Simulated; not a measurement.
# Ga3Ag3, a composed functional: a self-consistent calculation at fixed positions

Program: an electronic-structure code (development build), plane waves with its own PAW datasets. The cell is a slab in vacuum. It was generated, and needn't be a real material.

## Input

Lengths are in Å, energies in eV and positions fractional. Keys for the starting density, mixing and convergence are left out.

```yaml
crystal:
  lattice:
    - [3.159882, 0.0, 0.0]
    - [-0.066272, 3.084022, 0.0]
    - [0.0, 0.0, 24.78824667]
  atoms:
    - { symbol: Ga, position: [0.478148, 0.497067, 0.34290445] }
    - { symbol: Ga, position: [0.583899, 0.582064, 0.47009563] }
    - { symbol: Ga, position: [0.521097, 0.629508, 0.59578354] }
    - { symbol: Ag, position: [0.033823, 0.998265, 0.41046597] }
    - { symbol: Ag, position: [6.0e-06, 0.906648, 0.53776026] }
    - { symbol: Ag, position: [0.152705, 0.044887, 0.65709555] }
kpoints:
  mp_grid: { grid: [6, 6, 1], shift: [0.5, 0.0, 0.0] }
magnetization:
  spin_polarized: false
scf:
  occupations: { method: fermi_dirac, width: 0.0577 }
  lower_state_search: "off"
hamiltonian:
  pseudopotentials: { kind: paw }
  xc:
    exchange: { pbe: { weight: 1.0, kappa: 0.711, mu: 0.1432 } }
    correlation: pbe
efield:
  axis: 3
  dipole_correction: true
basis:
  ecutwfc: 420
```

## Result

- Free energy: -33823.0254 eV per cell, -5637.1709 eV per atom (its zero depends on the PAW datasets)
- Energy extrapolated to zero smearing: -33823.0117 eV per cell
- Valence electrons: 96
- k-points at the start of the run: 18
- Spin: not polarised

Electrons near each atom are the smooth valence density's integral over a sphere (radii in Å: Ga 1.40, Ag 1.40). The spheres may overlap, only waves up to 11 Å⁻¹ are summed, and the values aren't ionic charges.

| Atom | Electrons |
|---|---|
| Ga 1 | 11.83 |
| Ga 2 | 12.34 |
| Ga 3 | 12.58 |
| Ag 4 | 18.29 |
| Ag 5 | 18.49 |
| Ag 6 | 18.11 |

Long-wave Fourier components of the smooth valence density, as its integral over the cell times exp(-iG·r), in electrons:

| h k l | d, Å | Re | Im |
|---|---|---|---|
| 0 0 1 | 24.788 | -75.1 | 4.24 |
| 0 0 2 | 12.394 | 28.5 | -4.31 |
| 0 0 3 | 8.263 | 10.7 | 0.31 |
| 0 0 4 | 6.197 | -20.9 | 3.43 |
| 0 0 5 | 4.958 | 7.69 | -2.70 |
| 0 0 6 | 4.131 | 6.60 | -2.51 |
| 0 0 7 | 3.541 | -6.09 | 8.18 |
| 1 0 0 | 3.159 | 6.76 | -8.76 |
| 1 0 1 | 3.134 | -0.40 | 9.63 |
| 1 0 -1 | 3.134 | -13.5 | -3.11 |
| 0 0 8 | 3.099 | -6.20 | -10.1 |
| 0 1 0 | 3.084 | 12.3 | 14.8 |
| 1 0 2 | 3.061 | 0.21 | 4.12 |
| 1 0 -2 | 3.061 | 13.4 | 12.2 |

This state isn't known to be the ground state.
